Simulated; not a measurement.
# As2I6, HSE06: a self-consistent calculation at fixed positions

Program: an electronic-structure code (development build), plane waves with its own PAW datasets. The cell is strained, with displaced atoms. It was generated, and needn't be a real material.

## Input

Lengths are in Å, energies in eV and positions fractional. Keys for the starting density, mixing and convergence are left out.

```yaml
crystal:
  lattice:
    - [3.583464, 5.949573, 0.034908]
    - [-3.769114, 6.056758, 0.132168]
    - [-0.034531, -3.906487, 6.891284]
  atoms:
    - { symbol: As, position: [0.190801, 0.173369, 0.577828] }
    - { symbol: As, position: [0.814221, 0.801912, 0.39939] }
    - { symbol: I, position: [0.410765, 0.048801, 0.260693] }
    - { symbol: I, position: [0.727822, 0.445077, 0.244297] }
    - { symbol: I, position: [0.074579, 0.745338, 0.270064] }
    - { symbol: I, position: [0.56128, 0.938881, 0.739753] }
    - { symbol: I, position: [0.256517, 0.55013, 0.751666] }
    - { symbol: I, position: [0.943728, 0.283381, 0.750021] }
kpoints:
  mp_grid: { grid: [2, 2, 2], shift: [0, 0, 0] }
magnetization:
  spin_polarized: false
scf:
  occupations: { method: fermi_dirac }
hamiltonian:
  pseudopotentials: { kind: paw }
  xc: hse06
basis:
  ecutwfc: 420
```

## Result

The hybrid ran on the mesh above. Its free energy and density were then corrected to a 3×3×3 mesh, by adding the change that a PBE run showed between the two meshes.

- Free energy: -54819.1981 eV per cell, -6852.3998 eV per atom (its zero depends on the PAW datasets)
- Valence electrons: 132
- k-points at the start of the run: 8
- Spin: not polarised

Electrons near each atom are the smooth valence density's integral over a sphere (radii in Å: As 1.40, I 1.40). The spheres may overlap, only waves up to 11 Å⁻¹ are summed, and the values aren't ionic charges.

| Atom | Electrons |
|---|---|
| As 1 | 14.17 |
| As 2 | 14.17 |
| I 3 | 15.11 |
| I 4 | 15.10 |
| I 5 | 15.26 |
| I 6 | 15.14 |
| I 7 | 15.10 |
| I 8 | 15.24 |

Long-wave Fourier components of the smooth valence density, as its integral over the cell times exp(-iG·r), in electrons:

| h k l | d, Å | Re | Im |
|---|---|---|---|
| 0 0 1 | 6.943 | -26.2 | -1.42 |
| 0 1 0 | 6.138 | 6.67 | 1.73 |
| 1 0 0 | 5.916 | 8.01 | -4.11 |
| 1 1 -1 | 5.724 | 9.86 | 4.35 |
| 1 0 -1 | 5.338 | -24.9 | 2.04 |
| 0 1 -1 | 5.334 | -32.3 | 0.96 |
| 1 1 0 | 5.261 | -26.1 | -5.08 |
| 0 1 1 | 4.102 | 9.61 | -3.94 |
| 1 0 1 | 3.967 | 7.52 | 2.21 |
| 1 1 -2 | 3.881 | 18.0 | 2.19 |
| 1 -1 0 | 3.674 | -11.4 | -3.40 |
| 1 2 -1 | 3.557 | -1.59 | 0.17 |
| 0 0 2 | 3.472 | -57.7 | 3.61 |
| 2 1 -1 | 3.470 | -20.8 | -1.94 |

This state isn't known to be the ground state.
